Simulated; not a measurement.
# Y3Ag3Mg3, a composed functional: a self-consistent calculation at fixed positions

Program: an electronic-structure code (development build), plane waves with its own PAW datasets. The cell is strained, with displaced atoms. It was generated, and needn't be a real material.

## Input

Lengths are in Å, energies in eV and positions fractional. Keys for the starting density, mixing and convergence are left out.

```yaml
crystal:
  lattice:
    - [3.835849, 6.620056, -0.284433]
    - [-3.898985, 6.656508, 0.047708]
    - [-0.179402, -0.073823, 4.203907]
  atoms:
    - { symbol: "Y", position: [0.644894, 0.380713, 0.577611] }
    - { symbol: "Y", position: [0.358246, 0.987685, 0.557954] }
    - { symbol: "Y", position: [0.988724, 0.57393, 0.493244] }
    - { symbol: Ag, position: [0.320027, 0.334109, 0.92442] }
    - { symbol: Ag, position: [0.673602, 0.676815, 0.98134] }
    - { symbol: Ag, position: [0.003702, 0.989702, 0.549359] }
    - { symbol: Mg, position: [0.258064, 0.805399, 0.015497] }
    - { symbol: Mg, position: [0.748019, 0.009053, 0.973313] }
    - { symbol: Mg, position: [0.95254, 0.279336, 0.952211] }
kpoints:
  mp_grid: { grid: [3, 3, 4], shift: [0.5, 0.5, 0.5] }
magnetization:
  spin_polarized: false
scf:
  occupations: { method: cold, width: 0.0332 }
  lower_state_search: "off"
hamiltonian:
  pseudopotentials: { kind: paw }
  xc: { exchange: pbe, correlation: lyp }
basis:
  ecutwfc: 420
```

## Result

- Free energy: -40078.2540 eV per cell, -4453.1393 eV per atom (its zero depends on the PAW datasets)
- Energy extrapolated to zero smearing: -40078.2534 eV per cell
- Valence electrons: 120
- k-points at the start of the run: 18
- Spin: not polarised

Electrons near each atom are the smooth valence density's integral over a sphere (radii in Å: Y 1.40, Ag 1.40, Mg 1.40). The spheres may overlap, only waves up to 11 Å⁻¹ are summed, and the values aren't ionic charges.

| Atom | Electrons |
|---|---|
| Y 1 | 8.94 |
| Y 2 | 8.95 |
| Y 3 | 8.84 |
| Ag 4 | 18.11 |
| Ag 5 | 18.24 |
| Ag 6 | 18.32 |
| Mg 7 | 9.13 |
| Mg 8 | 8.99 |
| Mg 9 | 9.23 |

Long-wave Fourier components of the smooth valence density, as its integral over the cell times exp(-iG·r), in electrons:

| h k l | d, Å | Re | Im |
|---|---|---|---|
| 0 1 0 | 6.703 | 5.65 | -0.70 |
| 1 1 0 | 6.635 | 2.51 | -8.05 |
| 1 0 0 | 6.635 | 7.83 | 2.76 |
| 0 0 1 | 4.190 | 18.0 | 22.2 |
| 1 2 0 | 3.857 | 37.6 | -0.26 |
| 1 -1 0 | 3.857 | 21.2 | -2.10 |
| 2 1 0 | 3.818 | 24.1 | 0.68 |
| 1 0 -1 | 3.699 | -19.6 | 3.82 |
| 0 1 1 | 3.647 | -4.63 | 2.14 |
| 1 1 -1 | 3.602 | -16.1 | -2.09 |
| 1 1 1 | 3.487 | -17.9 | 0.16 |
| 0 1 -1 | 3.466 | -21.8 | -0.33 |
| 1 0 1 | 3.405 | -16.2 | 2.83 |
| 0 2 0 | 3.351 | 2.93 | 11.6 |

This state isn't known to be the ground state.
